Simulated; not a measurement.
# IrRhYSi2, PBE: a self-consistent calculation at fixed positions

Program: an electronic-structure code (development build), plane waves with its own PAW datasets. The cell is a crystal's, with a point defect. It was generated, and needn't be a real material.

## Input

Lengths are in Å, energies in eV and positions fractional. Keys for the starting density, mixing and convergence are left out.

```yaml
crystal:
  lattice:
    - [0.021284, 4.019884, 0.183192]
    - [4.1708, 0.021284, -0.106568]
    - [2.227166, 1.79518, -4.966696]
  atoms:
    - { symbol: Ir, position: [0.731262, 0.177759, 0.489635] }
    - { symbol: Rh, position: [0.243634, 0.693989, 0.51559] }
    - { symbol: "Y", position: [0.006798, 0.008313, 0.981249] }
    - { symbol: Si, position: [0.363525, 0.391084, 0.26113] }
    - { symbol: Si, position: [0.599944, 0.573955, 0.768067] }
kpoints:
  mp_grid: { grid: [5, 5, 4], shift: [0.0, 0.5, 0.0] }
magnetization:
  spin_polarized: false
scf:
  occupations: { method: fermi_dirac }
  lower_state_search: "off"
hamiltonian:
  pseudopotentials: { kind: paw }
  xc: pbe
basis:
  ecutwfc: 420
```

## Result

- Free energy: -23462.8650 eV per cell, -4692.5730 eV per atom (its zero depends on the PAW datasets)
- Energy extrapolated to zero smearing: -23462.8277 eV per cell
- Valence electrons: 53
- k-points at the start of the run: 51
- Spin: not polarised

Electrons near each atom are the smooth valence density's integral over a sphere (radii in Å: Ir 1.40, Rh 1.40, Y 1.40, Si 1.40). The spheres may overlap, only waves up to 11 Å⁻¹ are summed, and the values aren't ionic charges.

| Atom | Electrons |
|---|---|
| Ir 1 | 16.29 |
| Rh 2 | 16.65 |
| Y 3 | 8.89 |
| Si 4 | 4.15 |
| Si 5 | 3.99 |

Long-wave Fourier components of the smooth valence density, as its integral over the cell times exp(-iG·r), in electrons:

| h k l | d, Å | Re | Im |
|---|---|---|---|
| 0 0 1 | 4.984 | -19.9 | 1.43 |
| 0 1 1 | 3.918 | 1.77 | -1.36 |
| 1 0 0 | 3.841 | 3.03 | -1.22 |
| 0 1 0 | 3.774 | 4.50 | 0.30 |
| 1 0 1 | 3.607 | 6.90 | 1.19 |
| 1 1 1 | 2.909 | -10.8 | -8.49 |
| 1 -1 0 | 2.868 | -12.0 | 6.43 |
| 1 0 -1 | 2.680 | 4.59 | 0.24 |
| 0 1 2 | 2.667 | 9.00 | 2.93 |
| 1 -1 -1 | 2.602 | 21.1 | -5.83 |
| 1 1 0 | 2.545 | 19.8 | 7.68 |
| 0 1 -1 | 2.534 | 5.60 | -1.20 |
| 0 0 2 | 2.492 | 19.5 | 0.48 |
| 1 1 2 | 2.481 | 18.5 | 7.47 |

This state isn't known to be the ground state.
